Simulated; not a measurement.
# LaBPd2Ru2, PBE: a self-consistent calculation at fixed positions

Program: an electronic-structure code (development build), plane waves with its own PAW datasets. The cell is a known structure type with other elements put in, then strained and with its atoms displaced. It was generated, and needn't be a real material.

## Input

Lengths are in Å, energies in eV and positions fractional. Keys for the starting density, mixing and convergence are left out.

```yaml
crystal:
  lattice:
    - [4.139435, 0.105592, 0.006448]
    - [0.105592, 4.10736, 0.07172]
    - [0.00867, 0.096433, 5.440426]
  atoms:
    - { symbol: La, position: [0.991875, 0.994661, 0.512392] }
    - { symbol: B, position: [0.018231, 0.002003, 0.991369] }
    - { symbol: Pd, position: [0.519076, 0.502052, 0.253095] }
    - { symbol: Pd, position: [0.500368, 0.495082, 0.764296] }
    - { symbol: Ru, position: [0.004161, 0.504989, 0.980323] }
    - { symbol: Ru, position: [0.505174, 0.009295, 0.011] }
kpoints:
  mp_grid: { grid: [4, 5, 4], shift: [0.5, 0.5, 0.0] }
magnetization:
  spin_polarized: false
scf:
  occupations: { method: fermi_dirac }
  lower_state_search: "off"
hamiltonian:
  pseudopotentials: { kind: paw }
  xc: pbe
basis:
  ecutwfc: 420
```

## Result

- Free energy: -32108.0059 eV per cell, -5351.3343 eV per atom (its zero depends on the PAW datasets)
- Energy extrapolated to zero smearing: -32107.9137 eV per cell
- Valence electrons: 82
- k-points at the start of the run: 40
- Spin: not polarised

Electrons near each atom are the smooth valence density's integral over a sphere (radii in Å: La 1.40, B 1.15, Pd 1.40, Ru 1.40). The spheres may overlap, only waves up to 11 Å⁻¹ are summed, and the values aren't ionic charges.

| Atom | Electrons |
|---|---|
| La 1 | 8.27 |
| B 2 | 3.36 |
| Pd 3 | 17.72 |
| Pd 4 | 17.89 |
| Ru 5 | 15.78 |
| Ru 6 | 15.77 |

Long-wave Fourier components of the smooth valence density, as its integral over the cell times exp(-iG·r), in electrons:

| h k l | d, Å | Re | Im |
|---|---|---|---|
| 0 0 1 | 5.438 | 22.7 | 1.41 |
| 1 0 0 | 4.135 | -20.0 | 1.89 |
| 0 1 0 | 4.101 | -20.0 | -0.40 |
| 0 1 1 | 3.331 | -3.43 | -2.00 |
| 1 0 1 | 3.295 | -2.40 | 2.06 |
| 1 0 -1 | 3.289 | -5.41 | -2.84 |
| 0 1 -1 | 3.221 | -4.12 | 0.98 |
| 1 1 0 | 2.990 | 9.22 | 0.38 |
| 1 -1 0 | 2.840 | 8.71 | -1.93 |
| 0 0 2 | 2.719 | 0.21 | 2.90 |
| 1 1 1 | 2.650 | -19.9 | 0.77 |
| 1 1 -1 | 2.591 | -16.0 | 1.01 |
| 1 -1 -1 | 2.542 | -16.5 | -0.26 |
| 1 -1 1 | 2.494 | -17.6 | -0.58 |

This state isn't known to be the ground state.
